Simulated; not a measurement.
# O2SiH3, a composed functional: a self-consistent calculation at fixed positions

Program: an electronic-structure code (development build), plane waves with its own PAW datasets. The system is an isolated atom, molecule or cluster in a periodic box.

## Input

Lengths are in Å, energies in eV and positions fractional. Keys for the starting density, mixing and convergence are left out.

```yaml
crystal:
  lattice:
    - [12.382528, 0.0, 0.0]
    - [0.0, 11.54077, 0.0]
    - [0.0, 0.0, 12.134833]
  atoms:
    - { symbol: O, position: [0.413488078, 0.484212012, 0.412627856] }
    - { symbol: Si, position: [0.513726604, 0.513597809, 0.521011943] }
    - { symbol: O, position: [0.624953187, 0.58438278, 0.457077033], spin: 1.0 }
    - { symbol: H, position: [0.375046813, 0.559969895, 0.40166647] }
    - { symbol: H, position: [0.462576881, 0.588989969, 0.59833353] }
    - { symbol: H, position: [0.541956733, 0.411010031, 0.566521913] }
kpoints:
  mp_grid: { grid: [1, 1, 1], shift: [0.0, 0.0, 0.0] }
magnetization:
  spin_polarized: true
scf:
  occupations: { method: fermi_dirac, width: 0.0975 }
hamiltonian:
  pseudopotentials: { kind: paw }
  xc: { exchange: r2scan, correlation: pbe }
basis:
  ecutwfc: 500
```

## Result

- Free energy: -1821.9205 eV per cell, -303.6534 eV per atom (its zero depends on the PAW datasets)
- Energy extrapolated to zero smearing: -1821.9204 eV per cell
- Valence electrons: 19
- k-points at the start of the run: 1
- Spin: collinear
- Total spin moment of the cell: about 1.0 μB

Electrons near each atom are the smooth valence density's integral over a sphere (radii in Å: O 0.95, Si 1.40, H 0.66). The spheres may overlap, only waves up to 11 Å⁻¹ are summed, and the values aren't ionic charges. The spin moments are the program's own, from other spheres that don't overlap.

| Atom | Electrons | Spin moment, μB |
|---|---|---|
| O 1 | 5.83 | 0.00 |
| Si 2 | 4.55 | 0.00 |
| O 3 | 5.43 | 0.74 |
| H 4 | 0.97 | 0.00 |
| H 5 | 0.77 | 0.02 |
| H 6 | 0.82 | 0.01 |

Long-wave Fourier components of the smooth valence density, as its integral over the cell times exp(-iG·r), in electrons:

| h k l | d, Å | Re | Im |
|---|---|---|---|
| 1 0 0 | 12.383 | -15.4 | 0.83 |
| 0 0 1 | 12.135 | -16.8 | -3.91 |
| 0 1 0 | 11.541 | -17.1 | 2.99 |
| 1 0 1 | 8.667 | 12.7 | 1.61 |
| 1 0 -1 | 8.667 | 14.4 | -4.05 |
| 1 1 0 | 8.443 | 11.8 | -2.30 |
| 1 -1 0 | 8.443 | 16.0 | 1.79 |
| 0 1 1 | 8.363 | 15.6 | 0.94 |
| 0 1 -1 | 8.363 | 14.6 | -6.51 |
| 1 1 1 | 6.930 | -9.59 | 0.59 |
| 1 1 -1 | 6.930 | -10.9 | 4.53 |
| 1 -1 1 | 6.930 | -13.0 | -4.75 |
| 1 -1 -1 | 6.930 | -15.4 | 2.28 |
| 2 0 0 | 6.191 | 6.96 | -0.24 |

This state isn't known to be the ground state.
